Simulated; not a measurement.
# Li2Fe2O4, r2SCAN: a self-consistent calculation at fixed positions

Program: an electronic-structure code (development build), plane waves with its own PAW datasets. The cell is a known structure type with other elements put in, at an estimated volume. It was generated, and needn't be a real material.

## Input

Lengths are in Å, energies in eV and positions fractional. Keys for the starting density, mixing and convergence are left out.

```yaml
crystal:
  lattice:
    - [0.0, 4.59083907, 0.0]
    - [2.65052281, 0.0, 0.0]
    - [0.0, -1.53027901, 4.89194246]
  atoms:
    - { symbol: Li, position: [0.0, 0.0, 0.0] }
    - { symbol: Li, position: [0.5, 0.5, 0.0] }
    - { symbol: Fe, position: [0.0, 0.5, 0.5] }
    - { symbol: Fe, position: [0.5, 0.0, 0.5] }
    - { symbol: O, position: [0.228, 0.0, 0.684] }
    - { symbol: O, position: [0.728, 0.5, 0.684] }
    - { symbol: O, position: [0.272, 0.5, 0.316] }
    - { symbol: O, position: [0.772, 0.0, 0.316] }
kpoints:
  mp_grid: { grid: [4, 7, 4], shift: [0.5, 0.5, 0.0] }
magnetization:
  spin_polarized: true
scf:
  occupations: { method: fermi_dirac }
hamiltonian:
  pseudopotentials: { kind: paw }
  xc: r2scan
basis:
  ecutwfc: 500
```

## Result

- Free energy: -11656.7168 eV per cell, -1457.0896 eV per atom (its zero depends on the PAW datasets)
- Energy extrapolated to zero smearing: -11656.6877 eV per cell
- Valence electrons: 62
- k-points at the start of the run: 32
- Spin: collinear
- Total spin moment of the cell: about 2.0 μB

Electrons near each atom are the smooth valence density's integral over a sphere (radii in Å: Li 1.40, Fe 1.40, O 0.95). The spheres may overlap, only waves up to 11 Å⁻¹ are summed, and the values aren't ionic charges. The spin moments are the program's own, from other spheres that don't overlap.

| Atom | Electrons | Spin moment, μB |
|---|---|---|
| Li 1 | 3.18 | 0.00 |
| Li 2 | 3.18 | 0.00 |
| Fe 3 | 19.08 | 0.82 |
| Fe 4 | 19.08 | 0.82 |
| O 5 | 6.02 | 0.03 |
| O 6 | 6.02 | 0.03 |
| O 7 | 6.02 | 0.03 |
| O 8 | 6.02 | 0.03 |

Long-wave Fourier components of the smooth valence density, as its integral over the cell times exp(-iG·r), in electrons:

| h k l | d, Å | Re | Im |
|---|---|---|---|
| 0 0 1 | 4.892 | -31.7 | 0.00 |
| 0 0 2 | 2.446 | 12.7 | 0.00 |
| 1 1 0 | 2.268 | -13.7 | 0.00 |
| 1 -1 0 | 2.268 | -13.7 | 0.00 |
| 2 0 -1 | 2.268 | -13.7 | 0.00 |
| 1 1 -1 | 2.191 | 8.17 | 0.00 |
| 1 -1 -1 | 2.191 | 8.17 | 0.00 |
| 2 0 0 | 2.191 | 8.17 | 0.00 |
| 1 1 1 | 1.946 | 29.5 | 0.00 |
| 1 -1 1 | 1.946 | 29.5 | 0.00 |
| 2 0 -2 | 1.946 | 29.5 | 0.00 |
| 1 1 -2 | 1.808 | -5.74 | 0.00 |
| 1 -1 -2 | 1.808 | -5.74 | 0.00 |
| 2 0 1 | 1.808 | -5.74 | 0.00 |

This state isn't known to be the ground state.
